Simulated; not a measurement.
# Sc2Ni4, PBE: a self-consistent calculation at fixed positions

Program: an electronic-structure code (development build), plane waves with its own PAW datasets. The cell matches entry 1523497 of the Crystallography Open Database, at 0.970 times its volume per atom.

## Input

Lengths are in Å, energies in eV and positions fractional. Keys for the starting density, mixing and convergence are left out.

```yaml
crystal:
  lattice:
    - [0.0, 3.427454, 3.427454]
    - [3.427454, 0.0, 3.427454]
    - [3.427454, 3.427454, 0.0]
  atoms:
    - { symbol: Sc, position: [0.0, 0.0, 0.0] }
    - { symbol: Sc, position: [0.25, 0.25, 0.25] }
    - { symbol: Ni, position: [0.625, 0.625, 0.625] }
    - { symbol: Ni, position: [0.125, 0.625, 0.625] }
    - { symbol: Ni, position: [0.625, 0.625, 0.125] }
    - { symbol: Ni, position: [0.625, 0.125, 0.625] }
kpoints:
  mp_grid: { grid: [5, 5, 5], shift: [0.0, 0.0, 0.0] }
magnetization:
  spin_polarized: false
scf:
  occupations: { method: fermi_dirac }
  lower_state_search: "off"
hamiltonian:
  pseudopotentials: { kind: paw }
  xc: pbe
basis:
  ecutwfc: 420
```

## Result

- Free energy: -27633.7209 eV per cell, -4605.6202 eV per atom (its zero depends on the PAW datasets)
- Energy extrapolated to zero smearing: -27633.6453 eV per cell
- Valence electrons: 94
- k-points at the start of the run: 10
- Spin: not polarised

Electrons near each atom are the smooth valence density's integral over a sphere (radii in Å: Sc 1.40, Ni 1.38). The spheres may overlap, only waves up to 11 Å⁻¹ are summed, and the values aren't ionic charges.

| Atom | Electrons |
|---|---|
| Sc 1 | 9.64 |
| Sc 2 | 9.64 |
| Ni 3 | 18.06 |
| Ni 4 | 18.06 |
| Ni 5 | 18.06 |
| Ni 6 | 18.06 |

Long-wave Fourier components of the smooth valence density, as its integral over the cell times exp(-iG·r), in electrons:

| h k l | d, Å | Re | Im |
|---|---|---|---|
| 0 1 0 | 3.958 | -13.8 | 13.8 |
| 1 0 0 | 3.958 | -13.8 | 13.8 |
| 0 0 1 | 3.958 | -13.8 | 13.8 |
| 1 1 1 | 3.958 | -13.8 | -13.8 |
| 1 -1 0 | 2.424 | 10.2 | 0.00 |
| 0 1 -1 | 2.424 | 10.2 | 0.00 |
| 1 0 -1 | 2.424 | 10.2 | 0.00 |
| 1 2 1 | 2.424 | 10.2 | 0.00 |
| 2 1 1 | 2.424 | 10.2 | 0.00 |
| 1 1 2 | 2.424 | 10.2 | 0.00 |
| 1 2 0 | 2.067 | 19.4 | 19.4 |
| 1 -1 1 | 2.067 | 19.4 | -19.4 |
| 1 -1 -1 | 2.067 | 19.4 | 19.4 |
| 2 1 0 | 2.067 | 19.4 | 19.4 |

This state isn't known to be the ground state.
